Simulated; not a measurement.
# FeAlF5, r2SCAN: a self-consistent calculation at fixed positions

Program: an electronic-structure code (development build), plane waves with its own PAW datasets. The cell is strained, with displaced atoms. It was generated, and needn't be a real material.

## Input

Lengths are in Å, energies in eV and positions fractional. Keys for the starting density, mixing and convergence are left out.

```yaml
crystal:
  lattice:
    - [-0.006601, 0.003696, 3.586189]
    - [3.728936, -3.112017, 1.78298]
    - [3.750446, 3.129873, -1.796765]
  atoms:
    - { symbol: Fe, position: [0.991344, 0.999299, 0.001822] }
    - { symbol: Al, position: [0.003958, 0.494067, 0.498826] }
    - { symbol: F, position: [0.984315, 0.747022, 0.743129] }
    - { symbol: F, position: [0.997617, 0.258456, 0.250422] }
    - { symbol: F, position: [0.503943, 0.498398, 0.499352] }
    - { symbol: F, position: [0.712753, 0.791696, 0.212452] }
    - { symbol: F, position: [0.291998, 0.209108, 0.787582] }
kpoints:
  mp_grid: { grid: [6, 4, 4], shift: [0.5, 0.0, 0.0] }
magnetization:
  spin_polarized: true
scf:
  occupations: { method: fermi_dirac }
hamiltonian:
  pseudopotentials: { kind: paw }
  xc: r2scan
basis:
  ecutwfc: 500
```

## Result

- Free energy: -9082.9938 eV per cell, -1297.5705 eV per atom (its zero depends on the PAW datasets)
- Energy extrapolated to zero smearing: -9082.9934 eV per cell
- Valence electrons: 54
- k-points at the start of the run: 48
- Spin: collinear
- Total spin moment of the cell: about 4.0 μB

Electrons near each atom are the smooth valence density's integral over a sphere (radii in Å: Fe 1.40, Al 1.40, F 0.96). The spheres may overlap, only waves up to 11 Å⁻¹ are summed, and the values aren't ionic charges. The spin moments are the program's own, from other spheres that don't overlap.

| Atom | Electrons | Spin moment, μB |
|---|---|---|
| Fe 1 | 15.34 | 3.35 |
| Al 2 | 4.53 | 0.00 |
| F 3 | 6.80 | 0.06 |
| F 4 | 6.82 | 0.05 |
| F 5 | 6.86 | 0.00 |
| F 6 | 6.79 | 0.05 |
| F 7 | 6.80 | 0.04 |

Long-wave Fourier components of the smooth valence density, as its integral over the cell times exp(-iG·r), in electrons:

| h k l | d, Å | Re | Im |
|---|---|---|---|
| 0 0 1 | 4.805 | 8.49 | -0.19 |
| 0 1 0 | 4.783 | 8.61 | -0.04 |
| 0 1 1 | 3.740 | 19.2 | -0.03 |
| 1 0 -1 | 3.238 | 5.69 | 0.80 |
| 1 1 0 | 3.229 | 4.58 | 0.76 |
| 0 1 -1 | 3.123 | 18.8 | -0.17 |
| 1 0 0 | 3.113 | 14.7 | 1.43 |
| 1 1 -1 | 3.107 | 14.7 | 1.18 |
| 0 0 2 | 2.403 | -3.34 | -0.57 |
| 1 0 -2 | 2.397 | -6.46 | 0.80 |
| 1 -1 -1 | 2.393 | -6.88 | 0.31 |
| 1 1 1 | 2.391 | -6.39 | 0.00 |
| 0 2 0 | 2.391 | -3.11 | 0.57 |
| 1 2 0 | 2.383 | -6.79 | 0.50 |

This state isn't known to be the ground state.
